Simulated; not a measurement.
# NdO3V, HSE06: a self-consistent calculation at fixed positions

Program: an electronic-structure code (development build), plane waves with its own PAW datasets. The cell matches entry 4124859 of the Crystallography Open Database, at 1.030 times its volume per atom.

## Input

Lengths are in Å, energies in eV and positions fractional. Keys for the starting density, mixing and convergence are left out.

```yaml
crystal:
  lattice:
    - [3.928402, 0.0, 0.0]
    - [0.0, 3.928402, 0.0]
    - [0.0, 0.0, 3.928402]
  atoms:
    - { symbol: Nd, position: [0.0, 0.0, 0.0], spin: 3.0 }
    - { symbol: O, position: [0.5, 0.5, 0.0] }
    - { symbol: O, position: [0.0, 0.5, 0.5] }
    - { symbol: O, position: [0.5, 0.0, 0.5] }
    - { symbol: V, position: [0.5, 0.5, 0.5], spin: 2.0 }
kpoints:
  mp_grid: { grid: [5, 5, 5], shift: [0, 0, 0] }
magnetization:
  spin_polarized: true
scf:
  occupations: { method: fermi_dirac }
hamiltonian:
  pseudopotentials: { kind: paw }
  xc: hse06
basis:
  ecutwfc: 420
```

## Result

- Free energy: -11954.0842 eV per cell, -2390.8168 eV per atom (its zero depends on the PAW datasets)
- Energy extrapolated to zero smearing: -11954.0832 eV per cell
- Valence electrons: 45
- k-points at the start of the run: 10
- Spin: collinear
- Total spin moment of the cell: about 5.0 μB

Electrons near each atom are the smooth valence density's integral over a sphere (radii in Å: Nd 1.40, O 0.95, V 1.40). The spheres may overlap, only waves up to 11 Å⁻¹ are summed, and the values aren't ionic charges. The spin moments are the program's own, from other spheres that don't overlap.

| Atom | Electrons | Spin moment, μB |
|---|---|---|
| Nd 1 | 11.21 | 3.02 |
| O 2 | 5.76 | 0.00 |
| O 3 | 5.76 | 0.00 |
| O 4 | 5.76 | 0.00 |
| V 5 | 13.20 | 1.47 |

Long-wave Fourier components of the smooth valence density, as the integral over the cell of the density times exp(-iG·r), in electrons:

| h k l | d, Å | Re | Im |
|---|---|---|---|
| 0 0 1 | 3.928 | -6.38 | 0.00 |
| 0 1 0 | 3.928 | -6.38 | 0.00 |
| 1 0 0 | 3.928 | -6.38 | 0.00 |
| 0 1 1 | 2.778 | 9.39 | 0.00 |
| 0 1 -1 | 2.778 | 9.28 | 0.00 |
| 1 0 1 | 2.778 | 9.28 | 0.00 |
| 1 0 -1 | 2.778 | 9.38 | 0.00 |
| 1 1 0 | 2.778 | 9.28 | 0.00 |
| 1 -1 0 | 2.778 | 9.38 | 0.00 |
| 1 1 1 | 2.268 | 8.40 | 0.00 |
| 1 1 -1 | 2.268 | 8.40 | 0.00 |
| 1 -1 1 | 2.268 | 8.40 | 0.00 |
| 1 -1 -1 | 2.268 | 8.31 | 0.00 |
| 0 0 2 | 1.964 | 17.5 | 0.00 |

This state isn't known to be the ground state. A hybrid can settle in a wrong state on a partly filled d or f shell, so these values are doubtful.
